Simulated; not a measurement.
# Cs2Ag6Se4, RPBE: a self-consistent calculation at fixed positions

Program: an electronic-structure code (development build), plane waves with its own PAW datasets. The cell is a known structure type with other elements put in, at an estimated volume, with no exact symmetry. It was generated, and needn't be a real material.

## Input

Lengths are in Å, energies in eV and positions fractional. Keys for the starting density, mixing and convergence are left out.

```yaml
crystal:
  lattice:
    - [-0.02518514, 4.2366586, -0.06144729]
    - [8.34359834, -2.16580186, 0.13587407]
    - [3.37520272, 0.09636038, -8.28745828]
  atoms:
    - { symbol: Cs, position: [0.083052, 0.239281, 0.94581] }
    - { symbol: Cs, position: [0.794174, 0.752303, 0.04507] }
    - { symbol: Ag, position: [0.595763, 0.208929, 0.354445] }
    - { symbol: Ag, position: [0.430387, 0.815741, 0.618774] }
    - { symbol: Se, position: [0.581714, 0.025169, 0.764764] }
    - { symbol: Se, position: [0.42473, 0.929508, 0.19397] }
    - { symbol: Ag, position: [0.062024, 0.15339, 0.645125] }
    - { symbol: Ag, position: [0.921297, 0.859626, 0.405778] }
    - { symbol: Se, position: [0.188614, 0.360019, 0.335235] }
    - { symbol: Se, position: [0.878745, 0.621168, 0.663452] }
    - { symbol: Ag, position: [0.721244, 0.362545, 0.537005] }
    - { symbol: Ag, position: [0.338765, 0.627553, 0.444089] }
kpoints:
  mp_grid: { grid: [5, 3, 2], shift: [0.0, 0.5, 0.5] }
magnetization:
  spin_polarized: false
scf:
  occupations: { method: fermi_dirac, width: 0.105 }
  lower_state_search: "off"
hamiltonian:
  pseudopotentials: { kind: paw }
  xc: rpbe
basis:
  ecutwfc: 420
```

## Result

- Free energy: -78852.3471 eV per cell, -6571.0289 eV per atom (its zero depends on the PAW datasets)
- Energy extrapolated to zero smearing: -78852.3417 eV per cell
- Valence electrons: 196
- k-points at the start of the run: 15
- Spin: not polarised

Electrons near each atom are the smooth valence density's integral over a sphere (radii in Å: Cs 1.40, Ag 1.40, Se 1.40). The spheres may overlap, only waves up to 11 Å⁻¹ are summed, and the values aren't ionic charges.

| Atom | Electrons |
|---|---|
| Cs 1 | 6.73 |
| Cs 2 | 6.78 |
| Ag 3 | 18.26 |
| Ag 4 | 18.27 |
| Se 5 | 15.56 |
| Se 6 | 15.08 |
| Ag 7 | 18.55 |
| Ag 8 | 18.20 |
| Se 9 | 15.25 |
| Se 10 | 15.18 |
| Ag 11 | 18.27 |
| Ag 12 | 18.16 |

Long-wave Fourier components of the smooth valence density, as the integral over the cell of the density times exp(-iG·r), in electrons:

| h k l | d, Å | Re | Im |
|---|---|---|---|
| 0 0 1 | 8.327 | -78.5 | 1.28 |
| 0 1 0 | 7.754 | 17.8 | 0.44 |
| 0 1 1 | 7.120 | 12.4 | 5.50 |
| 0 1 -1 | 4.857 | 19.1 | -5.10 |
| 0 1 2 | 4.400 | -9.50 | 1.02 |
| 0 0 2 | 4.163 | -2.72 | -3.81 |
| 0 2 1 | 4.142 | 52.6 | 2.63 |
| 1 -1 0 | 4.108 | -21.4 | 10.9 |
| 1 0 0 | 4.064 | -12.7 | 5.26 |
| 0 2 0 | 3.877 | -24.2 | 9.19 |
| 1 0 1 | 3.843 | -14.6 | 7.26 |
| 1 -1 -1 | 3.790 | 8.68 | 2.98 |
| 1 -1 1 | 3.586 | 4.27 | -3.70 |
| 0 2 2 | 3.560 | -29.6 | 3.90 |

This state isn't known to be the ground state.
